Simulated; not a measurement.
# Cr2Cl4, PBE0: a self-consistent calculation at fixed positions

Program: an electronic-structure code (development build), plane waves with its own PAW datasets. The cell is strained, with displaced atoms. It was generated, and needn't be a real material.

## Input

Lengths are in Å, energies in eV and positions fractional. Keys for the starting density, mixing and convergence are left out.

```yaml
crystal:
  lattice:
    - [6.443142, 0.015616, 0.020102]
    - [0.01405, 6.021056, 0.054764]
    - [0.010566, 0.031992, 3.383996]
  atoms:
    - { symbol: Cr, position: [0.013858, 0.007724, 0.973258], spin: 3.0 }
    - { symbol: Cr, position: [0.486718, 0.503132, 0.484075], spin: 3.0 }
    - { symbol: Cl, position: [0.366769, 0.265291, 0.976476], spin: 0.0 }
    - { symbol: Cl, position: [0.635296, 0.724315, 0.992231], spin: 0.0 }
    - { symbol: Cl, position: [0.863947, 0.229346, 0.492159], spin: 0.0 }
    - { symbol: Cl, position: [0.13741, 0.758798, 0.513671], spin: 0.0 }
kpoints:
  mp_grid: { grid: [2, 2, 3], shift: [0, 0, 0] }
magnetization:
  spin_polarized: true
scf:
  occupations: { method: fermi_dirac, width: 0.0283 }
  lower_state_search: full
hamiltonian:
  pseudopotentials: { kind: paw }
  xc: pbe0
basis:
  ecutwfc: 420
```

## Result

The hybrid ran on the mesh above. Its free energy and density were then corrected to a 3×3×5 mesh, by adding the change that a PBE run showed between the two meshes.

- Free energy: -11083.4981 eV per cell, -1847.2497 eV per atom (its zero depends on the PAW datasets)
- Valence electrons: 56
- k-points at the start of the run: 8
- Spin: collinear
- Total spin moment of the cell: about 0.0 μB

Electrons near each atom are the smooth valence density's integral over a sphere (radii in Å: Cr 1.40, Cl 1.28). The spheres may overlap, only waves up to 11 Å⁻¹ are summed, and the values aren't ionic charges. The spin moments are the program's own, from other spheres that don't overlap.

| Atom | Electrons | Spin moment, μB |
|---|---|---|
| Cr 1 | 13.10 | -3.36 |
| Cr 2 | 13.16 | 3.37 |
| Cl 3 | 6.34 | -0.02 |
| Cl 4 | 6.32 | -0.02 |
| Cl 5 | 6.32 | 0.02 |
| Cl 6 | 6.32 | 0.03 |

Long-wave Fourier components of the smooth valence density, as the integral over the cell of the density times exp(-iG·r), in electrons:

| h k l | d, Å | Re | Im |
|---|---|---|---|
| 1 0 0 | 6.443 | -0.15 | -2.08 |
| 0 1 0 | 6.020 | -0.45 | -0.35 |
| 1 1 0 | 4.409 | 23.9 | -0.72 |
| 1 -1 0 | 4.389 | 23.7 | 0.71 |
| 0 0 1 | 3.384 | -0.12 | 1.66 |
| 2 0 0 | 3.221 | 17.3 | -0.05 |
| 0 2 0 | 3.010 | 5.03 | -2.25 |
| 1 0 1 | 3.003 | 9.87 | 2.18 |
| 1 0 -1 | 2.988 | 8.50 | -2.09 |
| 0 1 1 | 2.973 | 16.8 | 1.78 |
| 0 1 -1 | 2.926 | 16.7 | -3.03 |
| 2 1 0 | 2.846 | 12.6 | -3.03 |
| 2 -1 0 | 2.835 | -12.5 | -2.23 |
| 1 2 0 | 2.732 | 2.05 | -1.88 |

This state isn't known to be the ground state. The atoms' spin moments are those before the correction to the finer mesh.
